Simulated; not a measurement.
# Cu2CaS2, a composed functional: a self-consistent calculation at fixed positions

Program: an electronic-structure code (development build), plane waves with its own PAW datasets. The cell is strained, with displaced atoms. It was generated, and needn't be a real material.

## Input

Lengths are in Å, energies in eV and positions fractional. Keys for the starting density, mixing and convergence are left out.

```yaml
crystal:
  lattice:
    - [1.996357, 3.462349, 0.039161]
    - [-2.012092, 3.471433, 0.029749]
    - [0.015582, 0.065868, 6.541691]
  atoms:
    - { symbol: Cu, position: [0.325996, 0.359278, 0.369383] }
    - { symbol: Cu, position: [0.693223, 0.663786, 0.617003] }
    - { symbol: Ca, position: [0.00631, 0.998087, 0.003913] }
    - { symbol: S, position: [0.282545, 0.387924, 0.71899] }
    - { symbol: S, position: [0.760656, 0.593076, 0.236206] }
kpoints:
  mp_grid: { grid: [5, 5, 3], shift: [0.5, 0.5, 0.5] }
magnetization:
  spin_polarized: false
scf:
  occupations: { method: gaussian, width: 0.0883 }
  lower_state_search: "off"
hamiltonian:
  pseudopotentials: { kind: paw }
  xc:
    exchange: { pbe: { weight: 1.0, kappa: 0.967, mu: 0.1584 } }
    correlation: pbesol
basis:
  ecutwfc: 420
```

## Result

- Free energy: -16805.5155 eV per cell, -3361.1031 eV per atom (its zero depends on the PAW datasets)
- Energy extrapolated to zero smearing: -16805.5155 eV per cell
- Valence electrons: 60
- k-points at the start of the run: 38
- Spin: not polarised

Electrons near each atom are the smooth valence density's integral over a sphere (radii in Å: Cu 1.40, Ca 1.40, S 1.32). The spheres may overlap, only waves up to 11 Å⁻¹ are summed, and the values aren't ionic charges.

| Atom | Electrons |
|---|---|
| Cu 1 | 18.67 |
| Cu 2 | 18.60 |
| Ca 3 | 8.49 |
| S 4 | 5.51 |
| S 5 | 5.52 |

Long-wave Fourier components of the smooth valence density, as its integral over the cell times exp(-iG·r), in electrons:

| h k l | d, Å | Re | Im |
|---|---|---|---|
| 0 0 1 | 6.541 | -17.4 | -1.36 |
| 0 1 0 | 3.477 | -16.8 | 1.06 |
| 1 1 0 | 3.466 | -13.0 | 2.18 |
| 1 0 0 | 3.463 | -6.58 | 0.60 |
| 0 0 2 | 3.270 | 0.63 | -1.97 |
| 1 1 1 | 3.088 | 29.7 | -3.17 |
| 1 0 1 | 3.079 | 0.81 | -0.15 |
| 0 1 1 | 3.078 | 4.31 | 0.78 |
| 0 1 -1 | 3.063 | 31.4 | -2.87 |
| 1 0 -1 | 3.043 | 27.6 | -1.39 |
| 1 1 -1 | 3.038 | 3.37 | 0.18 |
| 1 1 2 | 2.403 | -15.9 | 1.13 |
| 1 0 2 | 2.395 | 28.1 | 0.14 |
| 0 1 2 | 2.389 | 27.6 | 0.88 |

This state isn't known to be the ground state.
